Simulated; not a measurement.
# Be, PBE0: a self-consistent calculation at fixed positions

Program: an electronic-structure code (development build), plane waves with its own PAW datasets. The cell is a known structure type with other elements put in, at an estimated volume. It was generated, and needn't be a real material.

## Input

Lengths are in Å, energies in eV and positions fractional. Keys for the starting density, mixing and convergence are left out.

```yaml
crystal:
  lattice:
    - [-1.269407, 1.269407, 1.269407]
    - [1.269407, -1.269407, 1.269407]
    - [1.269407, 1.269407, -1.269407]
  atoms:
    - { symbol: Be, position: [0.0, 0.0, 0.0] }
kpoints:
  mp_grid: { grid: [6, 6, 6], shift: [0, 0, 0] }
magnetization:
  spin_polarized: false
scf:
  occupations: { method: fermi_dirac }
hamiltonian:
  pseudopotentials: { kind: paw }
  xc: pbe0
basis:
  ecutwfc: 420
```

## Result

The hybrid ran on the mesh above. Its free energy and density were then corrected to a 10×10×10 mesh, by adding the change that a PBE run showed between the two meshes.

- Free energy: -92.7812 eV per cell, -92.7812 eV per atom (its zero depends on the PAW datasets)
- Valence electrons: 2
- k-points at the start of the run: 16
- Spin: not polarised

Electrons near each atom are the smooth valence density's integral over a sphere (radii in Å: Be 1.31). The spheres may overlap, only waves up to 11 Å⁻¹ are summed, and the values aren't ionic charges.

| Atom | Electrons |
|---|---|
| Be 1 | 2.30 |

Long-wave Fourier components of the smooth valence density, as its integral over the cell times exp(-iG·r), in electrons:

| h k l | d, Å | Re | Im |
|---|---|---|---|
| 0 0 1 | 1.795 | -0.03 | 0.00 |
| 0 1 0 | 1.795 | -0.03 | 0.00 |
| 0 1 -1 | 1.795 | -0.03 | 0.00 |
| 1 0 0 | 1.795 | -0.03 | 0.00 |
| 1 0 -1 | 1.795 | -0.03 | 0.00 |
| 1 -1 0 | 1.795 | -0.03 | 0.00 |
| 1 1 -1 | 1.269 | -0.04 | 0.00 |
| 1 -1 1 | 1.269 | -0.04 | 0.00 |
| 1 -1 -1 | 1.269 | -0.04 | 0.00 |
| 0 1 1 | 1.036 | -0.02 | 0.00 |
| 0 1 -2 | 1.036 | -0.02 | 0.00 |
| 0 2 -1 | 1.036 | -0.02 | 0.00 |
| 1 0 1 | 1.036 | -0.02 | 0.00 |
| 1 0 -2 | 1.036 | -0.02 | 0.00 |

This state isn't known to be the ground state.
